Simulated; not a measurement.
# Au2Br6Rb2, PBE: a self-consistent calculation at fixed positions

Program: an electronic-structure code (development build), plane waves with its own PAW datasets. The cell is a known structure type with other elements put in, at an estimated volume. It was generated, and needn't be a real material.

## Input

Lengths are in Å, energies in eV and positions fractional. Keys for the starting density, mixing and convergence are left out.

```yaml
crystal:
  lattice:
    - [0.0, 7.860184, 0.0]
    - [7.860184, 0.0, 0.0]
    - [3.930092, 3.930092, -5.727535]
  atoms:
    - { symbol: Au, position: [0.0, 0.0, 0.0] }
    - { symbol: Au, position: [0.5, 0.5, 0.0] }
    - { symbol: Br, position: [0.222, 0.222, 0.0] }
    - { symbol: Br, position: [0.222, 0.778, 0.0] }
    - { symbol: Br, position: [0.778, 0.778, 0.0] }
    - { symbol: Br, position: [0.778, 0.222, 0.0] }
    - { symbol: Br, position: [0.7122, 0.7122, 0.5756] }
    - { symbol: Br, position: [0.2878, 0.2878, 0.4244] }
    - { symbol: Rb, position: [0.75, 0.25, 0.5] }
    - { symbol: Rb, position: [0.25, 0.75, 0.5] }
kpoints:
  mp_grid: { grid: [3, 3, 3], shift: [0.0, 0.0, 0.0] }
magnetization:
  spin_polarized: false
scf:
  occupations: { method: gaussian, width: 0.0196 }
  lower_state_search: "off"
hamiltonian:
  pseudopotentials: { kind: paw }
  xc: pbe
basis:
  ecutwfc: 420
```

## Result

- Free energy: -49541.0389 eV per cell, -4954.1039 eV per atom (its zero depends on the PAW datasets)
- Energy extrapolated to zero smearing: -49541.0389 eV per cell
- Valence electrons: 98
- k-points at the start of the run: 6
- Spin: not polarised

Electrons near each atom are the smooth valence density's integral over a sphere (radii in Å: Au 1.40, Br 1.40, Rb 1.40). The spheres may overlap, only waves up to 11 Å⁻¹ are summed, and the values aren't ionic charges.

| Atom | Electrons |
|---|---|
| Au 1 | 17.90 |
| Au 2 | 17.81 |
| Br 3 | 6.08 |
| Br 4 | 6.08 |
| Br 5 | 6.08 |
| Br 6 | 6.08 |
| Br 7 | 6.12 |
| Br 8 | 6.12 |
| Rb 9 | 7.42 |
| Rb 10 | 7.42 |

Long-wave Fourier components of the smooth valence density, as the integral over the cell of the density times exp(-iG·r), in electrons:

| h k l | d, Å | Re | Im |
|---|---|---|---|
| 0 1 0 | 6.481 | 1.26 | 0.00 |
| 0 1 1 | 6.481 | 1.26 | 0.00 |
| 1 0 0 | 6.481 | 1.26 | 0.00 |
| 1 0 1 | 6.481 | 1.26 | 0.00 |
| 0 0 1 | 5.728 | 31.2 | 0.00 |
| 1 1 1 | 5.558 | 30.5 | 0.00 |
| 1 -1 0 | 5.558 | 30.5 | 0.00 |
| 1 1 0 | 3.989 | 32.2 | 0.00 |
| 1 1 2 | 3.989 | 32.2 | 0.00 |
| 1 -1 1 | 3.989 | 32.2 | 0.00 |
| 1 -1 -1 | 3.989 | 32.2 | 0.00 |
| 0 2 1 | 3.930 | 31.7 | 0.00 |
| 2 0 1 | 3.930 | 31.7 | 0.00 |
| 0 1 2 | 3.434 | 7.08 | 0.00 |

This state isn't known to be the ground state.
